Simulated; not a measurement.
# O4Ag2Na6, PBE: a self-consistent calculation at fixed positions

Program: an electronic-structure code (development build), plane waves with its own PAW datasets. The cell is strained, with displaced atoms. It was generated, and needn't be a real material.

## Input

Lengths are in Å, energies in eV and positions fractional. Keys for the starting density, mixing and convergence are left out.

```yaml
crystal:
  lattice:
    - [0.024073, -0.042216, 5.910897]
    - [5.485418, 0.017798, 0.022203]
    - [2.748438, 5.479568, -2.983212]
  atoms:
    - { symbol: O, position: [0.142814, 0.139232, 0.291431] }
    - { symbol: O, position: [0.870756, 0.858951, 0.739151] }
    - { symbol: O, position: [0.379338, 0.402556, 0.731795] }
    - { symbol: O, position: [0.633405, 0.578315, 0.264041] }
    - { symbol: Ag, position: [0.008179, 0.003005, 0.002992] }
    - { symbol: Ag, position: [0.506985, 0.011152, 0.992025] }
    - { symbol: Na, position: [0.49487, 0.767559, 0.485214] }
    - { symbol: Na, position: [0.005189, 0.229449, 0.529645] }
    - { symbol: Na, position: [0.510126, 0.236866, 0.520641] }
    - { symbol: Na, position: [0.991791, 0.765552, 0.481899] }
    - { symbol: Na, position: [0.260788, 0.521353, 0.993643] }
    - { symbol: Na, position: [0.722436, 0.501931, 0.981548] }
kpoints:
  mp_grid: { grid: [4, 4, 4], shift: [0.5, 0.5, 0.5] }
magnetization:
  spin_polarized: false
scf:
  occupations: { method: fermi_dirac }
  lower_state_search: "off"
hamiltonian:
  pseudopotentials: { kind: paw }
  xc: pbe
basis:
  ecutwfc: 420
```

## Result

- Free energy: -26371.5248 eV per cell, -2197.6271 eV per atom (its zero depends on the PAW datasets)
- Energy extrapolated to zero smearing: -26371.5247 eV per cell
- Valence electrons: 116
- k-points at the start of the run: 32
- Spin: not polarised

Electrons near each atom are the smooth valence density's integral over a sphere (radii in Å: O 0.95, Ag 1.40, Na 1.40). The spheres may overlap, only waves up to 11 Å⁻¹ are summed, and the values aren't ionic charges.

| Atom | Electrons |
|---|---|
| O 1 | 5.56 |
| O 2 | 5.60 |
| O 3 | 5.62 |
| O 4 | 5.57 |
| Ag 5 | 18.12 |
| Ag 6 | 18.21 |
| Na 7 | 8.45 |
| Na 8 | 8.49 |
| Na 9 | 8.51 |
| Na 10 | 8.43 |
| Na 11 | 8.44 |
| Na 12 | 8.46 |

Long-wave Fourier components of the smooth valence density, as its integral over the cell times exp(-iG·r), in electrons:

| h k l | d, Å | Re | Im |
|---|---|---|---|
| 0 0 1 | 5.449 | 14.4 | 2.72 |
| 1 0 -1 | 5.227 | -1.19 | 1.15 |
| 1 0 0 | 5.165 | -2.34 | 0.17 |
| 0 1 1 | 4.913 | 14.6 | 0.40 |
| 0 1 0 | 4.887 | 17.5 | -0.84 |
| 1 1 0 | 4.037 | 3.66 | 0.72 |
| 1 -1 -1 | 4.004 | 0.24 | -0.08 |
| 1 1 -1 | 3.252 | 20.1 | 1.71 |
| 1 -1 -2 | 3.249 | -19.6 | 0.87 |
| 1 1 1 | 3.236 | -15.4 | 0.75 |
| 1 -1 0 | 3.205 | 19.7 | -2.07 |
| 1 0 -2 | 3.115 | -1.03 | 0.79 |
| 1 0 1 | 3.075 | -2.63 | -0.45 |
| 0 1 2 | 3.038 | 11.6 | -0.06 |

This state isn't known to be the ground state.
